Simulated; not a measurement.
# Nb4Hf6Ga6, a composed functional: a self-consistent calculation at fixed positions

Program: an electronic-structure code (development build), plane waves with its own PAW datasets. The cell is strained, with displaced atoms. It was generated, and needn't be a real material.

## Input

Lengths are in Å, energies in eV and positions fractional. Keys for the starting density, mixing and convergence are left out.

```yaml
crystal:
  lattice:
    - [3.972147, 6.973823, 0.012166]
    - [-4.012428, 6.997079, -0.005387]
    - [0.012135, 0.002706, 5.541071]
  atoms:
    - { symbol: Nb, position: [0.316205, 0.356147, 0.989321] }
    - { symbol: Nb, position: [0.653467, 0.680432, 0.500578] }
    - { symbol: Nb, position: [0.660446, 0.689993, 0.003143] }
    - { symbol: Nb, position: [0.340651, 0.295299, 0.470826] }
    - { symbol: Hf, position: [0.269009, 0.75704, 0.237057] }
    - { symbol: Hf, position: [0.238591, 0.000553, 0.737693] }
    - { symbol: Hf, position: [0.969195, 0.250558, 0.258139] }
    - { symbol: Hf, position: [0.778583, 0.261226, 0.754134] }
    - { symbol: Hf, position: [0.734364, 0.996118, 0.255595] }
    - { symbol: Hf, position: [0.992177, 0.795667, 0.746798] }
    - { symbol: Ga, position: [0.636635, 0.38127, 0.233183] }
    - { symbol: Ga, position: [0.607835, 0.019394, 0.741843] }
    - { symbol: Ga, position: [0.020652, 0.61459, 0.213621] }
    - { symbol: Ga, position: [0.356981, 0.618862, 0.745377] }
    - { symbol: Ga, position: [0.407339, 0.974208, 0.262424] }
    - { symbol: Ga, position: [0.990384, 0.404916, 0.742828] }
kpoints:
  mp_grid: { grid: [3, 3, 3], shift: [0.5, 0.0, 0.5] }
magnetization:
  spin_polarized: false
scf:
  occupations: { method: fermi_dirac }
  lower_state_search: "off"
hamiltonian:
  pseudopotentials: { kind: paw }
  xc:
    exchange: { pbe: { weight: 1.0, kappa: 1.116, mu: 0.228 } }
    correlation: pbe
basis:
  ecutwfc: 420
```

## Result

- Free energy: -135435.0071 eV per cell, -8464.6879 eV per atom (its zero depends on the PAW datasets)
- Energy extrapolated to zero smearing: -135434.8430 eV per cell
- Valence electrons: 286
- k-points at the start of the run: 14
- Spin: not polarised

Electrons near each atom are the smooth valence density's integral over a sphere (radii in Å: Nb 1.40, Hf 1.40, Ga 1.40). The spheres may overlap, only waves up to 11 Å⁻¹ are summed, and the values aren't ionic charges.

| Atom | Electrons |
|---|---|
| Nb 1 | 11.34 |
| Nb 2 | 11.35 |
| Nb 3 | 11.35 |
| Nb 4 | 11.35 |
| Hf 5 | 23.93 |
| Hf 6 | 23.88 |
| Hf 7 | 23.97 |
| Hf 8 | 23.94 |
| Hf 9 | 23.92 |
| Hf 10 | 23.94 |
| Ga 11 | 12.49 |
| Ga 12 | 12.38 |
| Ga 13 | 12.32 |
| Ga 14 | 12.36 |
| Ga 15 | 12.61 |
| Ga 16 | 12.37 |

Long-wave Fourier components of the smooth valence density, as its integral over the cell times exp(-iG·r), in electrons:

| h k l | d, Å | Re | Im |
|---|---|---|---|
| 1 1 0 | 6.985 | 19.3 | -7.93 |
| 0 1 0 | 6.950 | 21.6 | 2.26 |
| 1 0 0 | 6.915 | 13.8 | 4.26 |
| 0 0 1 | 5.541 | -0.11 | -0.99 |
| 1 1 1 | 4.343 | 3.12 | 9.54 |
| 0 1 -1 | 4.340 | -10.3 | 1.61 |
| 1 1 -1 | 4.339 | 3.56 | 0.65 |
| 1 0 1 | 4.333 | 6.91 | 12.0 |
| 0 1 1 | 4.325 | -6.79 | 7.12 |
| 1 0 -1 | 4.315 | -2.08 | -12.4 |
| 1 2 0 | 4.033 | -34.0 | 5.22 |
| 2 1 0 | 4.013 | -11.7 | -4.11 |
| 1 -1 0 | 3.992 | -40.5 | 8.14 |
| 2 2 0 | 3.493 | -28.4 | -20.4 |

This state isn't known to be the ground state.
